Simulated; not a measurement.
# KRbLa2Ti2O8, PBE +U: a self-consistent calculation at fixed positions

Program: an electronic-structure code (development build), plane waves with its own PAW datasets. The cell is a crystal's, with a point defect. It was generated, and needn't be a real material.

## Input

Lengths are in Å, energies in eV and positions fractional. Keys for the starting density, mixing and convergence are left out.

```yaml
crystal:
  lattice:
    - [3.994997, 0.001333, -0.013865]
    - [0.001333, 3.946033, 0.005463]
    - [-0.048615, 0.019156, 13.917718]
  atoms:
    - { symbol: K, position: [0.250653, 0.277709, 0.58585] }
    - { symbol: Rb, position: [0.784089, 0.777105, 0.405097] }
    - { symbol: La, position: [0.246542, 0.236672, 0.893763] }
    - { symbol: La, position: [0.767194, 0.755268, 0.098946] }
    - { symbol: Ti, position: [0.74656, 0.754747, 0.746976] }
    - { symbol: Ti, position: [0.246662, 0.227353, 0.25539] }
    - { symbol: O, position: [0.765439, 0.251825, 0.76523] }
    - { symbol: O, position: [0.246537, 0.739672, 0.76634] }
    - { symbol: O, position: [0.212483, 0.739053, 0.229106] }
    - { symbol: O, position: [0.743882, 0.247725, 0.219129] }
    - { symbol: O, position: [0.241506, 0.220276, 0.384557] }
    - { symbol: O, position: [0.76855, 0.772704, 0.612273] }
    - { symbol: O, position: [0.223551, 0.26278, 0.067041] }
    - { symbol: O, position: [0.782742, 0.748839, 0.926283] }
kpoints:
  mp_grid: { grid: [5, 5, 2], shift: [0.5, 0.0, 0.5] }
magnetization:
  spin_polarized: false
scf:
  occupations: { method: gaussian, width: 0.0534 }
  lower_state_search: "off"
hamiltonian:
  pseudopotentials: { kind: paw }
  xc: pbe
  hubbard:
    projectors: all-electron-ortho-atomic
    sites: [{ species: Ti, l: d, u_eff: 6.08 }]
basis:
  ecutwfc: 420
```

## Result

- Free energy: -26854.5637 eV per cell, -1918.1831 eV per atom (its zero depends on the PAW datasets)
- Energy extrapolated to zero smearing: -26854.5637 eV per cell
- Valence electrons: 112
- k-points at the start of the run: 25
- Spin: not polarised

Electrons near each atom are the smooth valence density's integral over a sphere (radii in Å: K 1.40, Rb 1.40, La 1.40, Ti 1.40, O 0.95). The spheres may overlap, only waves up to 11 Å⁻¹ are summed, and the values aren't ionic charges.

| Atom | Electrons |
|---|---|
| K 1 | 7.86 |
| Rb 2 | 7.53 |
| La 3 | 8.14 |
| La 4 | 8.15 |
| Ti 5 | 11.49 |
| Ti 6 | 11.54 |
| O 7 | 5.73 |
| O 8 | 5.72 |
| O 9 | 5.73 |
| O 10 | 5.71 |
| O 11 | 5.69 |
| O 12 | 5.62 |
| O 13 | 5.58 |
| O 14 | 5.59 |

Eigenvalues of the Hubbard occupation matrices (for one spin):

- Ti 5 3d: 0.12 0.17 0.18 0.27 0.30
- Ti 6 3d: 0.11 0.19 0.19 0.26 0.30

Long-wave Fourier components of the smooth valence density, as its integral over the cell times exp(-iG·r), in electrons:

| h k l | d, Å | Re | Im |
|---|---|---|---|
| 0 0 1 | 13.917 | 6.23 | 0.27 |
| 0 0 2 | 6.959 | -23.0 | -0.48 |
| 0 0 3 | 4.639 | -1.29 | -0.17 |
| 1 0 0 | 3.995 | 6.44 | -0.72 |
| 0 1 0 | 3.946 | 2.59 | -0.48 |
| 1 0 -1 | 3.847 | 15.6 | 2.56 |
| 1 0 1 | 3.833 | -13.8 | -0.15 |
| 0 1 1 | 3.799 | -15.8 | -1.39 |
| 0 1 -1 | 3.794 | 13.5 | 2.44 |
| 0 0 4 | 3.479 | 5.61 | -1.07 |
| 1 0 -2 | 3.475 | -3.57 | -0.93 |
| 1 0 2 | 3.454 | 4.24 | -0.17 |
| 0 1 2 | 3.437 | 1.52 | 1.64 |
| 0 1 -2 | 3.429 | -3.09 | -3.18 |

This state isn't known to be the ground state.
